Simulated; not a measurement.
# O8TaRb3, PBE: a self-consistent calculation at fixed positions

Program: an electronic-structure code (development build), plane waves with its own PAW datasets. The cell is strained, with displaced atoms. It was generated, and needn't be a real material.

## Input

Lengths are in Å, energies in eV and positions fractional. Keys for the starting density, mixing and convergence are left out.

```yaml
crystal:
  lattice:
    - [-3.458114, 3.455529, 3.947738]
    - [3.455679, -3.458089, 3.947847]
    - [3.454059, 3.454033, -3.949977]
  atoms:
    - { symbol: O, position: [0.323962, 0.34064, 0.270129] }
    - { symbol: O, position: [0.658127, 0.928594, 0.997994] }
    - { symbol: O, position: [0.07096, 0.066333, 0.726801] }
    - { symbol: O, position: [0.94217, 0.657006, 0.997181] }
    - { symbol: Ta, position: [0.00619, 0.984685, 0.004827] }
    - { symbol: Rb, position: [0.483792, 0.496055, 0.976641] }
    - { symbol: O, position: [0.279306, 0.270209, 0.425792] }
    - { symbol: O, position: [0.715667, 0.159575, 0.987266] }
    - { symbol: O, position: [0.834048, 0.844599, 0.551916] }
    - { symbol: O, position: [0.162227, 0.731102, 0.997886] }
    - { symbol: Rb, position: [0.750815, 0.242378, 0.493962] }
    - { symbol: Rb, position: [0.249685, 0.761484, 0.516994] }
kpoints:
  mp_grid: { grid: [4, 4, 4], shift: [0.0, 0.0, 0.0] }
magnetization:
  spin_polarized: false
scf:
  occupations: { method: fermi_dirac, width: 0.011 }
  lower_state_search: "off"
hamiltonian:
  pseudopotentials: { kind: paw }
  xc: pbe
basis:
  ecutwfc: 420
```

## Result

- Free energy: -24268.5483 eV per cell, -2022.3790 eV per atom (its zero depends on the PAW datasets)
- Energy extrapolated to zero smearing: -24268.5483 eV per cell
- Valence electrons: 88
- k-points at the start of the run: 36
- Spin: not polarised

Electrons near each atom are the smooth valence density's integral over a sphere (radii in Å: O 0.95, Ta 1.40, Rb 1.40). The spheres may overlap, only waves up to 11 Å⁻¹ are summed, and the values aren't ionic charges.

| Atom | Electrons |
|---|---|
| O 1 | 5.95 |
| O 2 | 5.72 |
| O 3 | 5.78 |
| O 4 | 5.90 |
| Ta 5 | 11.47 |
| Rb 6 | 7.52 |
| O 7 | 5.93 |
| O 8 | 5.66 |
| O 9 | 5.73 |
| O 10 | 5.87 |
| Rb 11 | 7.53 |
| Rb 12 | 7.54 |

Long-wave Fourier components of the smooth valence density, as the integral over the cell of the density times exp(-iG·r), in electrons:

| h k l | d, Å | Re | Im |
|---|---|---|---|
| 0 1 -1 | 5.201 | 10.8 | 1.73 |
| 1 0 -1 | 5.201 | 10.6 | 0.03 |
| 0 1 0 | 5.198 | 12.5 | 0.76 |
| 1 0 0 | 5.198 | 11.1 | -1.67 |
| 1 -1 0 | 4.889 | 12.6 | -0.73 |
| 0 0 1 | 4.883 | 13.1 | 1.07 |
| 1 1 -1 | 3.948 | 1.02 | -0.55 |
| 1 -1 -1 | 3.455 | 1.36 | 0.00 |
| 1 -1 1 | 3.455 | 1.91 | -1.74 |
| 0 2 -1 | 3.071 | 12.4 | -15.3 |
| 2 0 -1 | 3.071 | 14.0 | -17.8 |
| 1 1 -2 | 3.071 | 15.1 | 17.8 |
| 1 1 0 | 3.069 | 13.0 | 17.2 |
| 1 -2 1 | 2.879 | -1.47 | 12.0 |

This state isn't known to be the ground state.
